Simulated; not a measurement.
# AuCrCl2, r2SCAN with spin-orbit coupling: a self-consistent calculation at fixed positions

Program: an electronic-structure code (development build), plane waves with its own PAW datasets. The cell is a known structure type with other elements put in, then strained and with its atoms displaced. It was generated, and needn't be a real material.

## Input

Lengths are in Å, energies in eV and positions fractional. Keys for the starting density, mixing and convergence are left out.

```yaml
crystal:
  lattice:
    - [1.829101, 3.156402, -0.016287]
    - [-1.819429, 3.150817, -0.019512]
    - [-1.816026, 1.005944, 7.454326]
  atoms:
    - { symbol: Au, position: [0.845402, 0.312762, 0.527585] }
    - { symbol: Cr, position: [0.319635, 0.370691, 0.998703], spin: 3, spin_axis: [0.50138, 0.86521, -0.00446] }
    - { symbol: Cl, position: [0.887523, 0.133092, 0.819854] }
    - { symbol: Cl, position: [0.717887, 0.540601, 0.174358] }
kpoints:
  mp_grid: { grid: [6, 6, 3], shift: [0.5, 0.5, 0.0] }
magnetization:
  noncollinear: true
  spin_orbit: true
scf:
  occupations: { method: fermi_dirac }
hamiltonian:
  pseudopotentials: { kind: paw_fr }
  xc: r2scan
basis:
  ecutwfc: 500
```

## Result

- Free energy: -18687.7502 eV per cell, -4671.9376 eV per atom (its zero depends on the PAW datasets)
- Energy extrapolated to zero smearing: -18687.7041 eV per cell
- Valence electrons: 47
- k-points at the start of the run: 108
- Spin: spinor wavefunctions
- Total spin moment of the cell: about (2.2, 3.8, 0.0) μB

Electrons near each atom are the smooth valence density's integral over a sphere (radii in Å: Au 1.40, Cr 1.40, Cl 1.28). The spheres may overlap, only waves up to 11 Å⁻¹ are summed, and the values aren't ionic charges. The spin moments are the program's own, under a smooth weight round each atom that overlaps its neighbours', so an atom can show some of a neighbour's spin and they needn't add up to the total.

| Atom | Electrons | Spin moment (x, y, z), μB |
|---|---|---|
| Au 1 | 17.82 | 0.01, 0.01, 0.00 |
| Cr 2 | 13.20 | 1.81, 3.12, -0.02 |
| Cl 3 | 6.51 | 0.06, 0.10, 0.00 |
| Cl 4 | 6.33 | 0.06, 0.10, 0.00 |

Long-wave Fourier components of the smooth valence density, as its integral over the cell times exp(-iG·r), in electrons:

| h k l | d, Å | Re | Im |
|---|---|---|---|
| 0 0 1 | 7.462 | 1.19 | 3.19 |
| 0 0 2 | 3.731 | 18.2 | -4.76 |
| 1 0 0 | 3.130 | 4.77 | 7.21 |
| 1 1 0 | 3.127 | 6.52 | -5.26 |
| 0 1 1 | 3.120 | 2.58 | 7.75 |
| 1 0 -1 | 3.046 | -9.19 | -19.9 |
| 0 1 0 | 3.042 | -12.1 | -19.5 |
| 1 1 1 | 3.026 | -9.46 | 21.1 |
| 1 1 -1 | 2.761 | -7.00 | 11.8 |
| 1 0 1 | 2.748 | -9.70 | -11.0 |
| 0 1 2 | 2.739 | -10.6 | -9.53 |
| 1 0 -2 | 2.588 | -3.09 | -2.60 |
| 0 1 -1 | 2.587 | -6.63 | -0.81 |
| 1 1 2 | 2.564 | -4.52 | 2.03 |

This state isn't known to be the ground state.
